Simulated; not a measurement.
# Li2La2Ti2O8, PBE: a self-consistent calculation at fixed positions

Program: an electronic-structure code (development build), plane waves with its own PAW datasets. The cell is strained, with displaced atoms. It was generated, and needn't be a real material.

## Input

Lengths are in Å, energies in eV and positions fractional. Keys for the starting density, mixing and convergence are left out.

```yaml
crystal:
  lattice:
    - [3.800944, 0.006148, 0.001094]
    - [0.006148, 3.737034, 0.002338]
    - [0.003506, 0.007491, 11.96763]
  atoms:
    - { symbol: Li, position: [0.990479, 0.99475, 0.997907] }
    - { symbol: Li, position: [0.494849, 0.502278, 0.996553] }
    - { symbol: La, position: [0.00846, 0.496294, 0.378965] }
    - { symbol: La, position: [0.50077, 0.001893, 0.620379] }
    - { symbol: Ti, position: [0.008214, 0.494864, 0.793982] }
    - { symbol: Ti, position: [0.504861, 0.993649, 0.204047] }
    - { symbol: O, position: [0.993898, 0.998871, 0.755271] }
    - { symbol: O, position: [0.498937, 0.499448, 0.759153] }
    - { symbol: O, position: [0.49632, 0.497684, 0.24408] }
    - { symbol: O, position: [0.991586, 0.990644, 0.244503] }
    - { symbol: O, position: [0.995795, 0.496641, 0.583475] }
    - { symbol: O, position: [0.502829, 0.996878, 0.413852] }
    - { symbol: O, position: [0.999446, 0.499771, 0.938757] }
    - { symbol: O, position: [0.499199, 0.009753, 0.059555] }
kpoints:
  mp_grid: { grid: [5, 5, 2], shift: [0.0, 0.5, 0.5] }
magnetization:
  spin_polarized: false
scf:
  occupations: { method: fermi_dirac }
  lower_state_search: "off"
hamiltonian:
  pseudopotentials: { kind: paw }
  xc: pbe
basis:
  ecutwfc: 420
```

## Result

- Free energy: -22471.0664 eV per cell, -1605.0762 eV per atom (its zero depends on the PAW datasets)
- Energy extrapolated to zero smearing: -22471.0664 eV per cell
- Valence electrons: 100
- k-points at the start of the run: 25
- Spin: not polarised

Electrons near each atom are the smooth valence density's integral over a sphere (radii in Å: Li 1.40, La 1.40, Ti 1.40, O 0.95). The spheres may overlap, only waves up to 11 Å⁻¹ are summed, and the values aren't ionic charges.

| Atom | Electrons |
|---|---|
| Li 1 | 3.38 |
| Li 2 | 3.38 |
| La 3 | 8.26 |
| La 4 | 8.24 |
| Ti 5 | 12.41 |
| Ti 6 | 12.37 |
| O 7 | 5.79 |
| O 8 | 5.77 |
| O 9 | 5.78 |
| O 10 | 5.77 |
| O 11 | 5.63 |
| O 12 | 5.62 |
| O 13 | 5.79 |
| O 14 | 5.78 |

Long-wave Fourier components of the smooth valence density, as the integral over the cell of the density times exp(-iG·r), in electrons:

| h k l | d, Å | Re | Im |
|---|---|---|---|
| 0 0 1 | 11.968 | -0.93 | 0.07 |
| 0 0 2 | 5.984 | -20.1 | 0.37 |
| 0 0 3 | 3.989 | 1.24 | 0.14 |
| 1 0 0 | 3.801 | -0.02 | 0.14 |
| 0 1 0 | 3.737 | -0.03 | -0.12 |
| 1 0 1 | 3.623 | 0.12 | 17.2 |
| 1 0 -1 | 3.622 | -0.68 | -17.1 |
| 0 1 1 | 3.568 | 0.71 | -17.1 |
| 0 1 -1 | 3.566 | -0.72 | 17.1 |
| 1 0 2 | 3.209 | 0.52 | 15.1 |
| 1 0 -2 | 3.208 | -0.68 | -15.1 |
| 0 1 2 | 3.171 | 0.03 | -15.8 |
| 0 1 -2 | 3.168 | 0.07 | 14.9 |
| 0 0 4 | 2.992 | 15.4 | -0.13 |

This state isn't known to be the ground state.
